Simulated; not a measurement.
# Rh3Pa, PBE: a self-consistent calculation at fixed positions

Program: an electronic-structure code (development build), plane waves with its own PAW datasets. The cell is strained, with displaced atoms. It was generated, and needn't be a real material.

## Input

Lengths are in Å, energies in eV and positions fractional. Keys for the starting density, mixing and convergence are left out.

```yaml
crystal:
  lattice:
    - [4.127703, 0.003551, 0.001884]
    - [0.003551, 4.133153, 0.002711]
    - [0.001884, 0.002711, 4.134839]
  atoms:
    - { symbol: Rh, position: [0.001718, 0.551235, 0.464253] }
    - { symbol: Rh, position: [0.518097, 0.01583, 0.531286] }
    - { symbol: Rh, position: [0.460241, 0.466179, 0.989924] }
    - { symbol: Pa, position: [0.03097, 0.013804, 0.987072] }
kpoints:
  mp_grid: { grid: [4, 4, 4], shift: [0.5, 0.5, 0.5] }
magnetization:
  spin_polarized: false
scf:
  occupations: { method: fermi_dirac }
  lower_state_search: "off"
hamiltonian:
  pseudopotentials: { kind: paw }
  xc: pbe
basis:
  ecutwfc: 420
```

## Result

- Free energy: -32859.4255 eV per cell, -8214.8564 eV per atom (its zero depends on the PAW datasets)
- Energy extrapolated to zero smearing: -32859.3459 eV per cell
- Valence electrons: 64
- k-points at the start of the run: 32
- Spin: not polarised

Electrons near each atom are the smooth valence density's integral over a sphere (radii in Å: Rh 1.40, Pa 1.40). The spheres may overlap, only waves up to 11 Å⁻¹ are summed, and the values aren't ionic charges.

| Atom | Electrons |
|---|---|
| Rh 1 | 16.29 |
| Rh 2 | 16.31 |
| Rh 3 | 16.38 |
| Pa 4 | 9.93 |

Long-wave Fourier components of the smooth valence density, as its integral over the cell times exp(-iG·r), in electrons:

| h k l | d, Å | Re | Im |
|---|---|---|---|
| 0 0 1 | 4.135 | -5.30 | 1.08 |
| 0 1 0 | 4.133 | -4.95 | -0.56 |
| 1 0 0 | 4.128 | -5.48 | -3.37 |
| 0 1 1 | 2.925 | -5.21 | -0.85 |
| 1 1 0 | 2.923 | -6.50 | 9.10 |
| 1 0 1 | 2.923 | -5.80 | -9.23 |
| 0 1 -1 | 2.921 | -7.46 | -8.85 |
| 1 0 -1 | 2.920 | -5.76 | 0.13 |
| 1 -1 0 | 2.918 | -5.54 | -3.18 |
| 1 1 1 | 2.389 | 26.2 | -0.59 |
| 1 1 -1 | 2.385 | 26.0 | -2.29 |
| 1 -1 -1 | 2.385 | 28.0 | 1.53 |
| 1 -1 1 | 2.384 | 26.7 | 3.32 |
| 0 0 2 | 2.067 | 21.5 | 1.53 |

This state isn't known to be the ground state.
